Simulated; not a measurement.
# RbHgI3, a composed functional: a self-consistent calculation at fixed positions

Program: an electronic-structure code (development build), plane waves with its own PAW datasets. The cell is a known structure type with other elements put in, at an estimated volume, with no exact symmetry. It was generated, and needn't be a real material.

## Input

Lengths are in Å, energies in eV and positions fractional. Keys for the starting density, mixing and convergence are left out.

```yaml
crystal:
  lattice:
    - [5.46763554, 0.01035353, -0.04609796]
    - [0.01035353, 5.57619734, 0.04099233]
    - [-0.04609796, 0.04099233, 5.65777423]
  atoms:
    - { symbol: Rb, position: [0.999418, 0.998353, 0.940253] }
    - { symbol: Hg, position: [0.511502, 0.548085, 0.467944] }
    - { symbol: I, position: [0.970377, 0.480926, 0.520169] }
    - { symbol: I, position: [0.533884, 0.959264, 0.478882] }
    - { symbol: I, position: [0.463631, 0.485178, 0.995063] }
kpoints:
  mp_grid: { grid: [4, 3, 3], shift: [0.0, 0.0, 0.0] }
magnetization:
  spin_polarized: false
scf:
  occupations: { method: tetrahedron }
  lower_state_search: "off"
hamiltonian:
  pseudopotentials: { kind: paw }
  xc: { exchange: { rpbe: 0.69, pbe: 0.31 }, correlation: pbe }
basis:
  ecutwfc: 420
```

## Result

- Free energy: -39653.5986 eV per cell, -7930.7197 eV per atom (its zero depends on the PAW datasets)
- Valence electrons: 80
- k-points at the start of the run: 19
- Spin: not polarised

Electrons near each atom are the smooth valence density's integral over a sphere (radii in Å: Rb 1.40, Hg 1.40, I 1.40). The spheres may overlap, only waves up to 11 Å⁻¹ are summed, and the values aren't ionic charges.

| Atom | Electrons |
|---|---|
| Rb 1 | 7.45 |
| Hg 2 | 18.98 |
| I 3 | 15.25 |
| I 4 | 15.41 |
| I 5 | 15.20 |

Long-wave Fourier components of the smooth valence density, as its integral over the cell times exp(-iG·r), in electrons:

| h k l | d, Å | Re | Im |
|---|---|---|---|
| 0 0 1 | 5.657 | -24.6 | -0.53 |
| 0 1 0 | 5.576 | -24.2 | 5.73 |
| 1 0 0 | 5.467 | -24.0 | 3.67 |
| 0 1 1 | 4.000 | 8.59 | -5.77 |
| 1 0 -1 | 3.964 | 7.20 | -16.5 |
| 0 1 -1 | 3.942 | 5.51 | -8.48 |
| 1 1 0 | 3.911 | 6.87 | -5.74 |
| 1 0 1 | 3.899 | 7.79 | -0.92 |
| 1 -1 0 | 3.896 | 8.81 | 9.75 |
| 1 -1 -1 | 3.242 | 21.3 | -5.01 |
| 1 1 -1 | 3.220 | 24.0 | 12.2 |
| 1 1 1 | 3.215 | 22.5 | 11.5 |
| 1 -1 1 | 3.176 | 23.4 | -6.25 |
| 0 0 2 | 2.828 | 41.9 | 7.99 |

This state isn't known to be the ground state.
